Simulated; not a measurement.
# B2Pt6Na2, PBE: a self-consistent calculation at fixed positions

Program: an electronic-structure code (development build), plane waves with its own PAW datasets. The cell is disordered. It was generated, and needn't be a real material.

## Input

Lengths are in Å, energies in eV and positions fractional. Keys for the starting density, mixing and convergence are left out.

```yaml
crystal:
  lattice:
    - [6.176133, -1.518297, 0.15589]
    - [0.688694, 4.66309, -0.212251]
    - [-0.547739, 2.134452, 5.256092]
  atoms:
    - { symbol: B, position: [0.329792, 0.95743, 0.825594] }
    - { symbol: B, position: [0.972981, 0.575027, 0.85705] }
    - { symbol: Pt, position: [0.674589, 0.811862, 0.656157] }
    - { symbol: Pt, position: [0.315727, 0.750071, 0.33643] }
    - { symbol: Pt, position: [0.402103, 0.305972, 0.042488] }
    - { symbol: Pt, position: [0.541856, 0.313984, 0.599629] }
    - { symbol: Pt, position: [0.618436, 0.778152, 0.092764] }
    - { symbol: Pt, position: [0.931029, 0.652476, 0.436817] }
    - { symbol: Na, position: [0.001506, 0.042163, 0.953924] }
    - { symbol: Na, position: [0.129384, 0.189291, 0.421204] }
kpoints:
  mp_grid: { grid: [3, 4, 4], shift: [0.5, 0.5, 0.5] }
magnetization:
  spin_polarized: false
scf:
  occupations: { method: fermi_dirac }
  lower_state_search: "off"
hamiltonian:
  pseudopotentials: { kind: paw }
  xc: pbe
basis:
  ecutwfc: 420
```

## Result

- Free energy: -78416.4178 eV per cell, -7841.6418 eV per atom (its zero depends on the PAW datasets)
- Energy extrapolated to zero smearing: -78416.2924 eV per cell
- Valence electrons: 132
- k-points at the start of the run: 24
- Spin: not polarised

Electrons near each atom are the smooth valence density's integral over a sphere (radii in Å: B 1.15, Pt 1.40, Na 1.40). The spheres may overlap, only waves up to 11 Å⁻¹ are summed, and the values aren't ionic charges.

| Atom | Electrons |
|---|---|
| B 1 | 2.53 |
| B 2 | 2.34 |
| Pt 3 | 17.28 |
| Pt 4 | 17.14 |
| Pt 5 | 16.90 |
| Pt 6 | 17.14 |
| Pt 7 | 17.23 |
| Pt 8 | 17.17 |
| Na 9 | 8.73 |
| Na 10 | 8.73 |

Long-wave Fourier components of the smooth valence density, as its integral over the cell times exp(-iG·r), in electrons:

| h k l | d, Å | Re | Im |
|---|---|---|---|
| 1 0 0 | 6.273 | -24.1 | 4.13 |
| 0 0 1 | 5.358 | -12.2 | -7.44 |
| 0 1 0 | 4.474 | -0.33 | 18.8 |
| 1 0 -1 | 4.383 | 8.87 | -0.07 |
| 0 1 1 | 4.104 | 23.2 | -5.16 |
| 1 0 1 | 3.823 | -27.9 | -7.84 |
| 1 -1 0 | 3.728 | 24.6 | -4.78 |
| 1 -1 -1 | 3.697 | 11.9 | 4.97 |
| 1 1 0 | 3.562 | -15.3 | 5.06 |
| 1 1 1 | 3.221 | -7.04 | -4.43 |
| 2 0 0 | 3.136 | 14.3 | -3.80 |
| 0 1 -1 | 3.012 | -1.52 | -12.1 |
| 2 0 -1 | 2.885 | -7.77 | 0.05 |
| 1 1 -1 | 2.764 | 9.84 | 1.07 |

This state isn't known to be the ground state.
